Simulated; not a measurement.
# Se2Ti, revPBE0: a self-consistent calculation at fixed positions

Program: an electronic-structure code (development build), plane waves with its own PAW datasets. The cell is strained, with displaced atoms. It was generated, and needn't be a real material.

## Input

Lengths are in Å, energies in eV and positions fractional. Keys for the starting density, mixing and convergence are left out.

```yaml
crystal:
  lattice:
    - [3.504753, -0.053228, 0.006377]
    - [-1.798473, 3.00901, 0.005053]
    - [0.01078, 0.016087, 5.798453]
  atoms:
    - { symbol: Se, position: [0.389612, 0.752369, 0.25314] }
    - { symbol: Se, position: [0.70238, 0.37415, 0.761633] }
    - { symbol: Ti, position: [0.007169, 0.980293, 0.000904] }
kpoints:
  mp_grid: { grid: [4, 4, 2], shift: [0, 0, 0] }
magnetization:
  spin_polarized: false
scf:
  occupations: { method: fermi_dirac }
hamiltonian:
  pseudopotentials: { kind: paw }
  xc: revpbe0
basis:
  ecutwfc: 420
```

## Result

The hybrid ran on the mesh above. Its free energy and density were then corrected to a 6×6×3 mesh, by adding the change that a revPBE run showed between the two meshes.

- Free energy: -13452.1677 eV per cell, -4484.0559 eV per atom (its zero depends on the PAW datasets)
- Valence electrons: 44
- k-points at the start of the run: 20
- Spin: not polarised

Electrons near each atom are the smooth valence density's integral over a sphere (radii in Å: Se 1.40, Ti 1.40). The spheres may overlap, only waves up to 11 Å⁻¹ are summed, and the values aren't ionic charges.

| Atom | Electrons |
|---|---|
| Se 1 | 15.22 |
| Se 2 | 15.28 |
| Ti 3 | 11.26 |

Long-wave Fourier components of the smooth valence density, as its integral over the cell times exp(-iG·r), in electrons:

| h k l | d, Å | Re | Im |
|---|---|---|---|
| 0 0 1 | 5.798 | 10.9 | -0.10 |
| 1 -1 0 | 3.062 | -5.20 | -2.61 |
| 0 1 0 | 2.981 | -0.37 | 4.07 |
| 1 0 0 | 2.981 | -4.40 | 3.14 |
| 0 0 2 | 2.899 | -14.2 | 1.89 |
| 1 -1 1 | 2.708 | 22.9 | -0.13 |
| 1 -1 -1 | 2.707 | -10.4 | -3.74 |
| 1 0 1 | 2.658 | -9.59 | 5.29 |
| 0 1 1 | 2.658 | 23.0 | -7.14 |
| 0 1 -1 | 2.645 | -11.2 | 7.35 |
| 1 0 -1 | 2.645 | 22.2 | -4.16 |
| 1 -1 2 | 2.106 | 15.1 | -0.70 |
| 1 -1 -2 | 2.105 | 13.2 | 0.87 |
| 1 0 2 | 2.085 | 12.6 | -3.31 |

This state isn't known to be the ground state.
